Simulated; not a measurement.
# Yb6Sn2Si2, PBE +U: a self-consistent calculation at fixed positions

Program: an electronic-structure code (development build), plane waves with its own PAW datasets. The cell is a known structure type with other elements put in, at an estimated volume. It was generated, and needn't be a real material.

## Input

Lengths are in Å, energies in eV and positions fractional. Keys for the starting density, mixing and convergence are left out.

```yaml
crystal:
  lattice:
    - [4.94355292, 4.94355292, 0.0]
    - [0.0, 4.94355292, 4.94355292]
    - [4.94355292, 0.0, 4.94355292]
  atoms:
    - { symbol: Yb, position: [0.0, 0.5, 0.0] }
    - { symbol: Yb, position: [0.5, 0.0, 0.5] }
    - { symbol: Yb, position: [0.0, 0.0, 0.5] }
    - { symbol: Yb, position: [0.5, 0.5, 0.0] }
    - { symbol: Yb, position: [0.0, 0.5, 0.5] }
    - { symbol: Yb, position: [0.5, 0.0, 0.0] }
    - { symbol: Sn, position: [0.0, 0.0, 0.0] }
    - { symbol: Sn, position: [0.5, 0.5, 0.5] }
    - { symbol: Si, position: [0.25, 0.25, 0.25] }
    - { symbol: Si, position: [0.75, 0.75, 0.75] }
kpoints:
  mp_grid: { grid: [3, 3, 3], shift: [0.0, 0.0, 0.0] }
magnetization:
  spin_polarized: true
scf:
  occupations: { method: fermi_dirac }
hamiltonian:
  pseudopotentials: { kind: paw }
  xc: pbe
  hubbard:
    projectors: all-electron-ortho-atomic
    sites: [{ species: Yb, l: f, u_eff: 4.45 }]
basis:
  ecutwfc: 420
```

## Result

- Free energy: -96086.1178 eV per cell, -9608.6118 eV per atom (its zero depends on the PAW datasets)
- Energy extrapolated to zero smearing: -96085.9218 eV per cell
- Valence electrons: 180
- k-points at the start of the run: 4
- Spin: collinear, with every site's spin moment under 0.01 μB

Electrons near each atom are the smooth valence density's integral over a sphere (radii in Å: Yb 1.40, Sn 1.40, Si 1.40). The spheres may overlap, only waves up to 11 Å⁻¹ are summed, and the values aren't ionic charges.

| Atom | Electrons |
|---|---|
| Yb 1 | 22.34 |
| Yb 2 | 22.34 |
| Yb 3 | 22.34 |
| Yb 4 | 22.34 |
| Yb 5 | 22.34 |
| Yb 6 | 22.34 |
| Sn 7 | 12.22 |
| Sn 8 | 12.22 |
| Si 9 | 4.15 |
| Si 10 | 4.15 |

Long-wave Fourier components of the smooth valence density, as its integral over the cell times exp(-iG·r), in electrons:

| h k l | d, Å | Re | Im |
|---|---|---|---|
| 0 1 1 | 4.944 | -23.8 | 0.00 |
| 1 0 1 | 4.944 | -23.8 | 0.00 |
| 1 1 0 | 4.944 | -23.8 | 0.00 |
| 0 1 -1 | 3.496 | -13.8 | 0.00 |
| 1 0 -1 | 3.496 | -13.8 | 0.00 |
| 1 1 2 | 3.496 | -13.8 | 0.00 |
| 1 -1 0 | 3.496 | -13.8 | 0.00 |
| 1 2 1 | 3.496 | -13.8 | 0.00 |
| 2 1 1 | 3.496 | -13.8 | 0.00 |
| 0 0 2 | 2.854 | 110 | 0.00 |
| 0 2 0 | 2.854 | 110 | 0.00 |
| 2 0 0 | 2.854 | 110 | 0.00 |
| 2 2 2 | 2.854 | 110 | 0.00 |
| 0 2 2 | 2.472 | 101 | 0.00 |

This state isn't known to be the ground state.
